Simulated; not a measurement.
# H7N4Na4, PBE: a self-consistent calculation at fixed positions

Program: an electronic-structure code (development build), plane waves with its own PAW datasets. The cell is a crystal's, with a point defect. It was generated, and needn't be a real material.

## Input

Lengths are in Å, energies in eV and positions fractional. Keys for the starting density, mixing and convergence are left out.

```yaml
crystal:
  lattice:
    - [-4.468754, -0.000784, 4.003906]
    - [4.452182, 0.008143, 3.985509]
    - [-0.003071, 5.190929, 3.99948]
  atoms:
    - { symbol: H, position: [0.322195, 0.406131, 0.89496] }
    - { symbol: H, position: [0.29877, 0.208147, 0.122669] }
    - { symbol: H, position: [0.57711, 0.667737, 0.107509] }
    - { symbol: H, position: [0.792888, 0.711938, 0.879929] }
    - { symbol: H, position: [0.47119, 0.062304, 0.363021] }
    - { symbol: H, position: [0.142882, 0.590618, 0.403794] }
    - { symbol: H, position: [0.979361, 0.560711, 0.609955] }
    - { symbol: "N", position: [0.245056, 0.249078, 0.99275] }
    - { symbol: "N", position: [0.76224, 0.776312, 0.996671] }
    - { symbol: "N", position: [0.515398, 0.010744, 0.513742] }
    - { symbol: "N", position: [0.974283, 0.491548, 0.502329] }
    - { symbol: Na, position: [0.863691, 0.866707, 0.275777] }
    - { symbol: Na, position: [0.143046, 0.140458, 0.704025] }
    - { symbol: Na, position: [0.892927, 0.400831, 0.219558] }
    - { symbol: Na, position: [0.602671, 0.117813, 0.789105] }
kpoints:
  mp_grid: { grid: [4, 4, 4], shift: [0.0, 0.5, 0.0] }
magnetization:
  spin_polarized: false
scf:
  occupations: { method: gaussian, width: 0.0107 }
hamiltonian:
  pseudopotentials: { kind: paw }
  xc: pbe
basis:
  ecutwfc: 420
```

## Result

- Free energy: -7592.8194 eV per cell, -506.1880 eV per atom (its zero depends on the PAW datasets)
- Energy extrapolated to zero smearing: -7592.8187 eV per cell
- Valence electrons: 63
- k-points at the start of the run: 32
- Spin: not polarised

Electrons near each atom are the smooth valence density's integral over a sphere (radii in Å: H 0.66, N 1.02, Na 1.40). The spheres may overlap, only waves up to 11 Å⁻¹ are summed, and the values aren't ionic charges.

| Atom | Electrons |
|---|---|
| H 1 | 1.43 |
| H 2 | 1.05 |
| H 3 | 1.03 |
| H 4 | 1.11 |
| H 5 | 0.91 |
| H 6 | 1.24 |
| H 7 | 1.10 |
| N 8 | 5.48 |
| N 9 | 5.34 |
| N 10 | 4.76 |
| N 11 | 5.44 |
| Na 12 | 8.39 |
| Na 13 | 8.37 |
| Na 14 | 8.39 |
| Na 15 | 8.42 |

Long-wave Fourier components of the smooth valence density, as its integral over the cell times exp(-iG·r), in electrons:

| h k l | d, Å | Re | Im |
|---|---|---|---|
| 0 0 1 | 5.187 | 0.55 | -0.04 |
| 1 0 1 | 5.170 | 7.84 | -9.73 |
| 1 0 0 | 5.170 | 9.93 | 9.71 |
| 0 1 1 | 5.160 | 10.5 | 9.78 |
| 0 1 0 | 5.148 | 8.80 | -10.1 |
| 1 -1 0 | 4.460 | 0.67 | -1.40 |
| 1 1 1 | 3.995 | -0.60 | 1.09 |
| 1 -1 -1 | 3.385 | 11.9 | 0.76 |
| 1 -1 1 | 3.379 | 12.9 | 1.01 |
| 1 1 2 | 3.168 | -23.1 | 0.81 |
| 1 1 0 | 3.162 | -22.6 | 1.65 |
| 0 1 2 | 2.992 | -11.0 | 10.1 |
| 1 0 2 | 2.992 | -11.3 | -12.2 |
| 1 0 -1 | 2.992 | -12.5 | 11.7 |

This state isn't known to be the ground state.
